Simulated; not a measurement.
# Al4O8H4, r2SCAN: a self-consistent calculation at fixed positions

Program: an electronic-structure code (development build), plane waves with its own PAW datasets. The cell matches entry 1011027 of the Crystallography Open Database, at 1.045 times its volume per atom.

## Input

Lengths are in Å, energies in eV and positions fractional. Keys for the starting density, mixing and convergence are left out.

```yaml
crystal:
  lattice:
    - [4.46477108, 0.0, 0.0]
    - [0.0, 9.52822737, 0.0]
    - [0.0, 0.0, 2.88180679]
  atoms:
    - { symbol: Al, position: [0.964, 0.146, 0.75] }
    - { symbol: Al, position: [0.036, 0.854, 0.25] }
    - { symbol: Al, position: [0.464, 0.354, 0.25] }
    - { symbol: Al, position: [0.536, 0.646, 0.75] }
    - { symbol: O, position: [0.27, 0.8, 0.75] }
    - { symbol: O, position: [0.73, 0.2, 0.25] }
    - { symbol: O, position: [0.77, 0.7, 0.25] }
    - { symbol: O, position: [0.23, 0.3, 0.75] }
    - { symbol: O, position: [0.79, 0.948, 0.75] }
    - { symbol: O, position: [0.21, 0.052, 0.25] }
    - { symbol: O, position: [0.29, 0.552, 0.25] }
    - { symbol: O, position: [0.71, 0.448, 0.75] }
    - { symbol: H, position: [0.0, 0.0, 0.0] }
    - { symbol: H, position: [0.0, 0.0, 0.5] }
    - { symbol: H, position: [0.5, 0.5, 0.0] }
    - { symbol: H, position: [0.5, 0.5, 0.5] }
kpoints:
  mp_grid: { grid: [4, 2, 6], shift: [0.5, 0.5, 0.5] }
magnetization:
  spin_polarized: false
scf:
  occupations: { method: methfessel_paxton, width: 0.2059 }
  lower_state_search: "off"
hamiltonian:
  pseudopotentials: { kind: paw }
  xc: r2scan
basis:
  ecutwfc: 500
```

## Result

- Free energy: -6777.6068 eV per cell, -423.6004 eV per atom (its zero depends on the PAW datasets)
- Energy extrapolated to zero smearing: -6777.6068 eV per cell
- Valence electrons: 64
- k-points at the start of the run: 6
- Spin: not polarised

Electrons near each atom are the smooth valence density's integral over a sphere (radii in Å: Al 1.40, O 0.95, H 0.66). The spheres may overlap, only waves up to 11 Å⁻¹ are summed, and the values aren't ionic charges.

| Atom | Electrons |
|---|---|
| Al 1 | 3.94 |
| Al 2 | 3.94 |
| Al 3 | 3.94 |
| Al 4 | 3.94 |
| O 5 | 5.89 |
| O 6 | 5.89 |
| O 7 | 5.89 |
| O 8 | 5.89 |
| O 9 | 5.80 |
| O 10 | 5.80 |
| O 11 | 5.80 |
| O 12 | 5.80 |
| H 13 | 0.92 |
| H 14 | 0.92 |
| H 15 | 0.92 |
| H 16 | 0.92 |

Long-wave Fourier components of the smooth valence density, as its integral over the cell times exp(-iG·r), in electrons:

| h k l | d, Å | Re | Im |
|---|---|---|---|
| 0 2 0 | 4.764 | 0.66 | 0.00 |
| 1 1 0 | 4.043 | 9.07 | 0.00 |
| 1 -1 0 | 4.043 | 9.07 | 0.00 |
| 1 2 0 | 3.258 | 0.96 | 0.00 |
| 1 -2 0 | 3.258 | -0.96 | 0.00 |
| 1 3 0 | 2.588 | 5.20 | 0.00 |
| 1 -3 0 | 2.588 | 5.20 | 0.00 |
| 0 2 1 | 2.466 | -18.2 | 0.00 |
| 0 2 -1 | 2.466 | 18.2 | 0.00 |
| 1 0 1 | 2.421 | 0.71 | 0.00 |
| 1 0 -1 | 2.421 | -0.71 | 0.00 |
| 0 4 0 | 2.382 | 10.2 | 0.00 |
| 1 1 1 | 2.347 | 0.67 | 0.00 |
| 1 1 -1 | 2.347 | -0.67 | 0.00 |

This state isn't known to be the ground state.
